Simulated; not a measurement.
# Hg2La2Cs2Se6, a composed functional: a self-consistent calculation at fixed positions

Program: an electronic-structure code (development build), plane waves with its own PAW datasets. The cell is a slab in vacuum. It was generated, and needn't be a real material.

## Input

Lengths are in Å, energies in eV and positions fractional. Keys for the starting density, mixing and convergence are left out.

```yaml
crystal:
  lattice:
    - [4.376473, 0.0, 0.0]
    - [-2.477424, 7.843864, 0.0]
    - [0.0, 0.0, 21.514543]
  atoms:
    - { symbol: Hg, position: [0.498968, 0.04058, 0.319534] }
    - { symbol: Hg, position: [0.451278, 0.901042, 0.041662] }
    - { symbol: La, position: [0.072761, 0.999999, 0.4708] }
    - { symbol: La, position: [0.078775, 0.03192, 0.184338] }
    - { symbol: Cs, position: [0.360049, 0.510642, 0.309872] }
    - { symbol: Cs, position: [0.776993, 0.458547, 0.04187] }
    - { symbol: Se, position: [0.738155, 0.232838, 0.424657] }
    - { symbol: Se, position: [0.367506, 0.732062, 0.153543] }
    - { symbol: Se, position: [0.411321, 0.711753, 0.499859] }
    - { symbol: Se, position: [0.638763, 0.222046, 0.202873] }
    - { symbol: Se, position: [0.986432, 0.853698, 0.324186] }
    - { symbol: Se, position: [0.109801, 0.14478, 0.045348] }
kpoints:
  mp_grid: { grid: [4, 3, 1], shift: [0.0, 0.5, 0.0] }
magnetization:
  spin_polarized: false
scf:
  occupations: { method: fermi_dirac }
  lower_state_search: "off"
hamiltonian:
  pseudopotentials: { kind: paw }
  xc: { exchange: r2scan, correlation: pbesol }
basis:
  ecutwfc: 500
```

## Result

- Free energy: -84543.1454 eV per cell, -7045.2621 eV per atom (its zero depends on the PAW datasets)
- Energy extrapolated to zero smearing: -84543.0698 eV per cell
- Valence electrons: 176
- k-points at the start of the run: 7
- Spin: not polarised

Electrons near each atom are the smooth valence density's integral over a sphere (radii in Å: Hg 1.40, La 1.40, Cs 1.40, Se 1.40). The spheres may overlap, only waves up to 11 Å⁻¹ are summed, and the values aren't ionic charges.

| Atom | Electrons |
|---|---|
| Hg 1 | 18.65 |
| Hg 2 | 18.44 |
| La 3 | 8.04 |
| La 4 | 8.26 |
| Cs 5 | 6.69 |
| Cs 6 | 6.70 |
| Se 7 | 15.05 |
| Se 8 | 14.96 |
| Se 9 | 14.86 |
| Se 10 | 15.29 |
| Se 11 | 15.23 |
| Se 12 | 15.00 |

Long-wave Fourier components of the smooth valence density, as its integral over the cell times exp(-iG·r), in electrons:

| h k l | d, Å | Re | Im |
|---|---|---|---|
| 0 0 1 | 21.515 | 1.43 | -99.4 |
| 0 0 2 | 10.757 | 18.1 | -3.80 |
| 0 1 0 | 7.844 | 53.6 | 2.99 |
| 0 1 1 | 7.369 | 0.16 | -38.1 |
| 0 1 -1 | 7.369 | 9.04 | 29.0 |
| 0 0 3 | 7.171 | 7.17 | -29.9 |
| 0 1 2 | 6.338 | 9.30 | 12.6 |
| 0 1 -2 | 6.338 | -7.16 | 1.69 |
| 0 0 4 | 5.379 | 20.0 | -20.5 |
| 0 1 3 | 5.293 | 15.0 | -17.5 |
| 0 1 -3 | 5.293 | 24.4 | 2.71 |
| 0 1 4 | 4.436 | 26.0 | -18.9 |
| 0 1 -4 | 4.436 | -16.6 | 17.9 |
| 0 0 5 | 4.303 | -7.08 | -13.1 |

This state isn't known to be the ground state.
